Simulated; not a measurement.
# BaAlGeH, PBE: a self-consistent calculation at fixed positions

Program: an electronic-structure code (development build), plane waves with its own PAW datasets. The cell matches entry 4302558 of the Crystallography Open Database, at 1.017 times its volume per atom.

## Input

Lengths are in Å, energies in eV and positions fractional. Keys for the starting density, mixing and convergence are left out.

```yaml
crystal:
  lattice:
    - [2.184738, 3.784075, 0.0]
    - [-2.184738, 3.784075, 0.0]
    - [0.0, 0.0, 5.245636]
  atoms:
    - { symbol: Ba, position: [0.0, 0.0, 0.0] }
    - { symbol: Al, position: [0.66667, 0.66666, 0.5395] }
    - { symbol: Ge, position: [0.33333, 0.33334, 0.4551] }
    - { symbol: H, position: [0.66667, 0.66666, 0.8703] }
kpoints:
  mp_grid: { grid: [5, 5, 4], shift: [0.0, 0.0, 0.5] }
magnetization:
  spin_polarized: false
scf:
  occupations: { method: gaussian, width: 0.0557 }
  lower_state_search: "off"
hamiltonian:
  pseudopotentials: { kind: paw }
  xc: pbe
basis:
  ecutwfc: 420
```

## Result

- Free energy: -10800.0087 eV per cell, -2700.0022 eV per atom (its zero depends on the PAW datasets)
- Energy extrapolated to zero smearing: -10800.0087 eV per cell
- Valence electrons: 28
- k-points at the start of the run: 14
- Spin: not polarised

Electrons near each atom are the smooth valence density's integral over a sphere (radii in Å: Ba 1.40, Al 1.40, Ge 1.40, H 0.66). The spheres may overlap, only waves up to 11 Å⁻¹ are summed, and the values aren't ionic charges.

| Atom | Electrons |
|---|---|
| Ba 1 | 7.38 |
| Al 2 | 2.17 |
| Ge 3 | 13.02 |
| H 4 | 0.68 |

Long-wave Fourier components of the smooth valence density, as its integral over the cell times exp(-iG·r), in electrons:

| h k l | d, Å | Re | Im |
|---|---|---|---|
| 0 0 1 | 5.246 | -6.13 | -2.31 |
| 0 1 0 | 3.784 | -1.58 | -7.91 |
| 1 0 0 | 3.784 | -1.58 | -7.91 |
| 1 1 0 | 3.784 | -1.58 | 7.91 |
| 0 1 1 | 3.069 | 5.29 | 9.21 |
| 0 1 -1 | 3.069 | 11.3 | 7.16 |
| 1 0 1 | 3.069 | 5.29 | 9.21 |
| 1 0 -1 | 3.069 | 11.3 | 7.16 |
| 1 1 1 | 3.069 | 11.3 | -7.16 |
| 1 1 -1 | 3.069 | 5.29 | -9.21 |
| 0 0 2 | 2.623 | 10.1 | 5.33 |
| 1 -1 0 | 2.185 | 9.68 | 0.00 |
| 1 2 0 | 2.185 | 9.68 | 0.00 |
| 2 1 0 | 2.185 | 9.68 | 0.00 |

This state isn't known to be the ground state.
